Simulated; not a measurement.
# Cr2O4Cu2, PBE +U: a self-consistent calculation at fixed positions

Program: an electronic-structure code (development build), plane waves with its own PAW datasets. The cell is a known structure type with other elements put in, at an estimated volume. It was generated, and needn't be a real material.

## Input

Lengths are in Å, energies in eV and positions fractional. Keys for the starting density, mixing and convergence are left out.

```yaml
crystal:
  lattice:
    - [1.4185454, 2.45699188, 0.0]
    - [-1.4185454, 2.45699188, 0.0]
    - [0.0, 0.0, 11.5714831]
  atoms:
    - { symbol: Cr, position: [0.0, 0.0, 0.0] }
    - { symbol: Cr, position: [0.0, 0.0, 0.5] }
    - { symbol: O, position: [0.33333, 0.33334, 0.08333] }
    - { symbol: O, position: [0.66667, 0.66666, 0.58333] }
    - { symbol: O, position: [0.33333, 0.33334, 0.41667] }
    - { symbol: O, position: [0.66667, 0.66666, 0.91667] }
    - { symbol: Cu, position: [0.33333, 0.33334, 0.25] }
    - { symbol: Cu, position: [0.66667, 0.66666, 0.75] }
kpoints:
  mp_grid: { grid: [7, 7, 2], shift: [0.0, 0.0, 0.0] }
magnetization:
  spin_polarized: true
scf:
  occupations: { method: cold, width: 0.0275 }
hamiltonian:
  pseudopotentials: { kind: paw }
  xc: pbe
  hubbard:
    projectors: all-electron-ortho-atomic
    sites: [{ species: Cr, l: d, u_eff: 6.73 }]
basis:
  ecutwfc: 420
```

## Result

- Free energy: -22268.3387 eV per cell, -2783.5423 eV per atom (its zero depends on the PAW datasets)
- Energy extrapolated to zero smearing: -22268.3387 eV per cell
- Valence electrons: 90
- k-points at the start of the run: 50 (the crystal's symmetry wasn't imposed)
- Spin: collinear
- Total spin moment of the cell: about 0.0 μB

Electrons near each atom are the smooth valence density's integral over a sphere (radii in Å: Cr 1.40, O 0.95, Cu 1.40). The spheres may overlap, only waves up to 11 Å⁻¹ are summed, and the values aren't ionic charges. The spin moments are the program's own, from other spheres that don't overlap.

| Atom | Electrons | Spin moment, μB |
|---|---|---|
| Cr 1 | 14.97 | -2.40 |
| Cr 2 | 14.97 | 2.40 |
| O 3 | 5.88 | 0.04 |
| O 4 | 5.88 | -0.04 |
| O 5 | 5.88 | -0.04 |
| O 6 | 5.88 | 0.04 |
| Cu 7 | 18.70 | 0.00 |
| Cu 8 | 18.70 | 0.00 |

Long-wave Fourier components of the smooth valence density, as its integral over the cell times exp(-iG·r), in electrons:

| h k l | d, Å | Re | Im |
|---|---|---|---|
| 0 0 2 | 5.786 | 0.66 | 0.00 |
| 0 0 4 | 2.893 | 38.0 | 0.00 |
| 0 1 0 | 2.457 | -4.71 | 0.00 |
| 1 0 0 | 2.457 | -4.70 | 0.00 |
| 1 1 0 | 2.457 | -4.70 | 0.00 |
| 0 1 1 | 2.403 | -28.9 | 0.00 |
| 0 1 -1 | 2.403 | 28.9 | 0.00 |
| 1 0 1 | 2.403 | -28.9 | 0.00 |
| 1 0 -1 | 2.403 | 28.9 | 0.00 |
| 1 1 1 | 2.403 | 28.9 | 0.00 |
| 1 1 -1 | 2.403 | -28.9 | 0.00 |
| 0 1 2 | 2.261 | 23.9 | 0.00 |
| 0 1 -2 | 2.261 | 23.9 | 0.00 |
| 1 0 2 | 2.261 | 23.9 | 0.00 |

This state isn't known to be the ground state.
